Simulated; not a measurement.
# S2ScK, a composed functional: a self-consistent calculation at fixed positions

Program: an electronic-structure code (development build), plane waves with its own PAW datasets. The cell is a known structure type with other elements put in, at an estimated volume. It was generated, and needn't be a real material.

## Input

Lengths are in Å, energies in eV and positions fractional. Keys for the starting density, mixing and convergence are left out.

```yaml
crystal:
  lattice:
    - [0.0, 3.772621, 0.0]
    - [3.267498, -1.886311, 0.0]
    - [-1.087601, 1.886311, -7.336623]
  atoms:
    - { symbol: S, position: [0.77273, 0.72715, 0.18169] }
    - { symbol: S, position: [0.22727, 0.27285, 0.81831] }
    - { symbol: Sc, position: [0.5, 0.0, 0.0] }
    - { symbol: K, position: [0.0, 0.5, 0.5] }
kpoints:
  mp_grid: { grid: [3, 3, 1], shift: [0, 0, 0] }
magnetization:
  spin_polarized: false
scf:
  occupations: { method: gaussian, width: 0.0375 }
hamiltonian:
  pseudopotentials: { kind: paw }
  xc:
    exchange: pbe
    correlation: pbe
    exx: { coeff: 0.39, omega: 0.142 }
basis:
  ecutwfc: 420
```

## Result

The hybrid ran on the mesh above. Its free energy and density were then corrected to a 6×6×3 mesh, by adding the change that a PBE run showed between the two meshes.

- Free energy: -5489.1079 eV per cell, -1372.2770 eV per atom (its zero depends on the PAW datasets)
- Valence electrons: 32
- k-points at the start of the run: 5
- Spin: not polarised

Electrons near each atom are the smooth valence density's integral over a sphere (radii in Å: S 1.32, Sc 1.40, K 1.40). The spheres may overlap, only waves up to 11 Å⁻¹ are summed, and the values aren't ionic charges.

| Atom | Electrons |
|---|---|
| S 1 | 5.49 |
| S 2 | 5.49 |
| Sc 3 | 9.52 |
| K 4 | 7.86 |

Long-wave Fourier components of the smooth valence density, as its integral over the cell times exp(-iG·r), in electrons:

| h k l | d, Å | Re | Im |
|---|---|---|---|
| 0 0 1 | 7.337 | 6.28 | 0.00 |
| 0 0 2 | 3.668 | 8.29 | 0.00 |
| 0 1 0 | 3.232 | 0.28 | 0.00 |
| 1 -1 1 | 3.232 | -0.28 | 0.00 |
| 1 0 0 | 3.232 | -0.28 | 0.00 |
| 1 0 1 | 3.132 | -6.08 | 0.00 |
| 1 -1 0 | 3.132 | -6.09 | 0.00 |
| 0 1 -1 | 3.132 | 6.08 | 0.00 |
| 0 1 1 | 2.810 | 14.6 | 0.00 |
| 1 0 -1 | 2.809 | -14.7 | 0.00 |
| 1 -1 2 | 2.809 | -14.7 | 0.00 |
| 1 0 2 | 2.624 | 1.59 | 0.00 |
| 1 -1 -1 | 2.624 | 1.59 | 0.00 |
| 0 1 -2 | 2.623 | -1.59 | 0.00 |

This state isn't known to be the ground state.
